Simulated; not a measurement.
# Ge2Rh2Sm2, PBE: a self-consistent calculation at fixed positions

Program: an electronic-structure code (development build), plane waves with its own PAW datasets. The cell is a known structure type with other elements put in, then strained and with its atoms displaced. It was generated, and needn't be a real material.

## Input

Lengths are in Å, energies in eV and positions fractional. Keys for the starting density, mixing and convergence are left out.

```yaml
crystal:
  lattice:
    - [4.355359, -0.038435, 0.004462]
    - [-0.038435, 4.237162, 0.010732]
    - [0.007132, 0.017153, 6.875961]
  atoms:
    - { symbol: Ge, position: [0.24827, 0.253282, 0.174343] }
    - { symbol: Ge, position: [0.73872, 0.746139, 0.829506] }
    - { symbol: Rh, position: [0.755178, 0.24941, 0.99495] }
    - { symbol: Rh, position: [0.252144, 0.749637, 0.994636] }
    - { symbol: Sm, position: [0.24087, 0.230896, 0.687345] }
    - { symbol: Sm, position: [0.77264, 0.748447, 0.308038] }
kpoints:
  mp_grid: { grid: [4, 4, 3], shift: [0.5, 0.5, 0.0] }
magnetization:
  spin_polarized: false
scf:
  occupations: { method: fermi_dirac }
  lower_state_search: "off"
hamiltonian:
  pseudopotentials: { kind: paw }
  xc: pbe
basis:
  ecutwfc: 420
```

## Result

- Free energy: -37880.1278 eV per cell, -6313.3546 eV per atom (its zero depends on the PAW datasets)
- Energy extrapolated to zero smearing: -37879.3014 eV per cell
- Valence electrons: 94
- k-points at the start of the run: 24
- Spin: not polarised

Electrons near each atom are the smooth valence density's integral over a sphere (radii in Å: Ge 1.40, Rh 1.40, Sm 1.40). The spheres may overlap, only waves up to 11 Å⁻¹ are summed, and the values aren't ionic charges.

| Atom | Electrons |
|---|---|
| Ge 1 | 13.30 |
| Ge 2 | 13.40 |
| Rh 3 | 16.56 |
| Rh 4 | 16.57 |
| Sm 5 | 13.75 |
| Sm 6 | 13.74 |

Long-wave Fourier components of the smooth valence density, as its integral over the cell times exp(-iG·r), in electrons:

| h k l | d, Å | Re | Im |
|---|---|---|---|
| 0 0 1 | 6.876 | 32.8 | 0.72 |
| 1 0 0 | 4.355 | 1.87 | -0.14 |
| 0 1 0 | 4.237 | 0.76 | 0.07 |
| 1 0 1 | 3.683 | -0.74 | -1.07 |
| 1 0 -1 | 3.675 | -0.88 | 2.12 |
| 0 1 1 | 3.615 | -0.68 | 1.67 |
| 0 1 -1 | 3.599 | -0.57 | -0.72 |
| 0 0 2 | 3.438 | -2.51 | 1.43 |
| 1 -1 0 | 3.064 | 15.3 | -0.54 |
| 1 1 0 | 3.010 | -14.9 | -1.66 |
| 1 -1 -1 | 2.801 | -16.6 | 2.27 |
| 1 -1 1 | 2.797 | -18.2 | 0.71 |
| 1 1 1 | 2.762 | 20.3 | 0.30 |
| 1 1 -1 | 2.752 | 14.0 | -1.55 |

This state isn't known to be the ground state.
